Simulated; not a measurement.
# H9Ca3Ni3, a composed functional: a self-consistent calculation at fixed positions

Program: an electronic-structure code (development build), plane waves with its own PAW datasets. The cell is a slab in vacuum. It was generated, and needn't be a real material.

## Input

Lengths are in Å, energies in eV and positions fractional. Keys for the starting density, mixing and convergence are left out.

```yaml
crystal:
  lattice:
    - [3.551793, 0.0, 0.0]
    - [-0.022018, 3.547044, 0.0]
    - [0.0, 0.0, 19.107573]
  atoms:
    - { symbol: H, position: [0.559354, 0.975929, 0.134461] }
    - { symbol: H, position: [0.462734, 0.048997, 0.341267] }
    - { symbol: H, position: [0.523837, 0.050863, 0.499756] }
    - { symbol: H, position: [0.000179, 0.54034, 0.141856] }
    - { symbol: H, position: [0.997615, 0.479095, 0.319278] }
    - { symbol: H, position: [0.976809, 0.557239, 0.514292] }
    - { symbol: H, position: [0.001297, 0.045232, 0.039486] }
    - { symbol: H, position: [0.017766, 0.009277, 0.237673] }
    - { symbol: H, position: [0.002084, 0.984553, 0.41782] }
    - { symbol: Ca, position: [0.432488, 0.507322, 0.044066] }
    - { symbol: Ca, position: [0.471107, 0.497714, 0.231077] }
    - { symbol: Ca, position: [0.51377, 0.47485, 0.415596] }
    - { symbol: Ni, position: [0.040152, 0.001918, 0.139889] }
    - { symbol: Ni, position: [0.964289, 0.973467, 0.310801] }
    - { symbol: Ni, position: [0.072154, 0.979145, 0.508658] }
kpoints:
  mp_grid: { grid: [5, 5, 1], shift: [0.5, 0.0, 0.0] }
magnetization:
  spin_polarized: false
scf:
  occupations: { method: fermi_dirac, width: 0.0142 }
  lower_state_search: "off"
hamiltonian:
  pseudopotentials: { kind: paw }
  xc: { exchange: { slater: 0.37, rpw86: 0.63 }, correlation: lda }
basis:
  ecutwfc: 420
```

## Result

- Free energy: -23182.6427 eV per cell, -1545.5095 eV per atom (its zero depends on the PAW datasets)
- Energy extrapolated to zero smearing: -23182.6393 eV per cell
- Valence electrons: 93
- k-points at the start of the run: 13
- Spin: not polarised

Electrons near each atom are the smooth valence density's integral over a sphere (radii in Å: H 0.66, Ca 1.40, Ni 1.38). The spheres may overlap, only waves up to 11 Å⁻¹ are summed, and the values aren't ionic charges.

| Atom | Electrons |
|---|---|
| H 1 | 0.69 |
| H 2 | 0.68 |
| H 3 | 0.69 |
| H 4 | 0.70 |
| H 5 | 0.69 |
| H 6 | 0.69 |
| H 7 | 0.65 |
| H 8 | 0.81 |
| H 9 | 0.66 |
| Ca 10 | 8.44 |
| Ca 11 | 8.56 |
| Ca 12 | 8.56 |
| Ni 13 | 17.89 |
| Ni 14 | 18.04 |
| Ni 15 | 17.70 |

Long-wave Fourier components of the smooth valence density, as its integral over the cell times exp(-iG·r), in electrons:

| h k l | d, Å | Re | Im |
|---|---|---|---|
| 0 0 1 | 19.108 | -12.5 | -51.6 |
| 0 0 2 | 9.554 | 5.81 | -6.26 |
| 0 0 3 | 6.369 | -14.3 | -6.53 |
| 0 0 4 | 4.777 | 7.72 | -11.4 |
| 0 0 5 | 3.821 | -24.3 | 9.01 |
| 1 0 0 | 3.552 | 25.7 | -9.85 |
| 0 1 0 | 3.547 | 27.0 | 3.19 |
| 1 0 1 | 3.492 | -10.8 | -14.1 |
| 1 0 -1 | 3.492 | -8.61 | 13.6 |
| 0 1 1 | 3.487 | -10.2 | -15.8 |
| 0 1 -1 | 3.487 | -13.0 | 12.2 |
| 1 0 2 | 3.329 | -9.69 | -14.7 |
| 1 0 -2 | 3.329 | 6.42 | -1.97 |
| 0 1 2 | 3.325 | -0.51 | -5.95 |

This state isn't known to be the ground state.
